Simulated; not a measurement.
# Na6Co2O6, a composed functional: a self-consistent calculation at fixed positions

Program: an electronic-structure code (development build), plane waves with its own PAW datasets. The cell is strained, with displaced atoms. It was generated, and needn't be a real material.

## Input

Lengths are in Å, energies in eV and positions fractional. Keys for the starting density, mixing and convergence are left out.

```yaml
crystal:
  lattice:
    - [5.52741, -0.007575, 0.16302]
    - [0.464079, 5.828689, -0.128796]
    - [0.236352, 2.574541, 5.561471]
  atoms:
    - { symbol: Na, position: [0.441924, 0.250917, 0.751903] }
    - { symbol: Na, position: [0.56142, 0.743019, 0.264593] }
    - { symbol: Co, position: [0.369552, 0.201824, 0.308597] }
    - { symbol: Co, position: [0.645142, 0.804265, 0.691183] }
    - { symbol: Na, position: [0.845772, 0.243395, 0.015017] }
    - { symbol: Na, position: [0.140856, 0.763091, 0.979623] }
    - { symbol: O, position: [0.301501, 0.924595, 0.635111] }
    - { symbol: O, position: [0.696318, 0.07735, 0.377603] }
    - { symbol: O, position: [0.261533, 0.465628, 0.346599] }
    - { symbol: O, position: [0.749788, 0.53333, 0.656067] }
    - { symbol: O, position: [0.251647, 0.108074, 0.100674] }
    - { symbol: O, position: [0.759488, 0.892892, 0.898846] }
    - { symbol: Na, position: [0.059418, 0.768855, 0.452804] }
    - { symbol: Na, position: [0.933672, 0.238395, 0.548016] }
kpoints:
  mp_grid: { grid: [3, 4, 3], shift: [0.0, 0.0, 0.5] }
magnetization:
  spin_polarized: false
scf:
  occupations: { method: cold, width: 0.0417 }
  lower_state_search: "off"
hamiltonian:
  pseudopotentials: { kind: paw }
  xc: { exchange: r2scan, correlation: pbe }
basis:
  ecutwfc: 500
```

## Result

- Free energy: -22606.1978 eV per cell, -1614.7284 eV per atom (its zero depends on the PAW datasets)
- Energy extrapolated to zero smearing: -22606.1971 eV per cell
- Valence electrons: 124
- k-points at the start of the run: 19
- Spin: not polarised

Electrons near each atom are the smooth valence density's integral over a sphere (radii in Å: Na 1.40, Co 1.39, O 0.95). The spheres may overlap, only waves up to 11 Å⁻¹ are summed, and the values aren't ionic charges.

| Atom | Electrons |
|---|---|
| Na 1 | 8.45 |
| Na 2 | 8.42 |
| Co 3 | 17.90 |
| Co 4 | 17.88 |
| Na 5 | 8.49 |
| Na 6 | 8.55 |
| O 7 | 5.66 |
| O 8 | 5.70 |
| O 9 | 5.76 |
| O 10 | 5.76 |
| O 11 | 5.71 |
| O 12 | 5.74 |
| Na 13 | 8.52 |
| Na 14 | 8.53 |

Long-wave Fourier components of the smooth valence density, as its integral over the cell times exp(-iG·r), in electrons:

| h k l | d, Å | Re | Im |
|---|---|---|---|
| 0 0 1 | 5.613 | -16.1 | 0.75 |
| 1 0 0 | 5.510 | -14.0 | 1.73 |
| 0 1 0 | 5.348 | 19.6 | -0.36 |
| 0 1 1 | 4.990 | -15.1 | 0.42 |
| 1 0 1 | 4.006 | -17.2 | 0.82 |
| 1 1 0 | 3.950 | -18.2 | 2.18 |
| 1 1 1 | 3.866 | 19.6 | -0.45 |
| 1 0 -1 | 3.861 | 27.8 | -2.23 |
| 1 -1 0 | 3.734 | 6.31 | -1.86 |
| 1 -1 -1 | 3.551 | -0.49 | -0.94 |
| 0 1 -1 | 3.275 | 17.4 | -1.41 |
| 0 1 2 | 3.031 | 6.32 | -0.34 |
| 0 2 1 | 2.905 | -21.0 | 0.43 |
| 1 1 -1 | 2.831 | 0.80 | 0.71 |

This state isn't known to be the ground state.
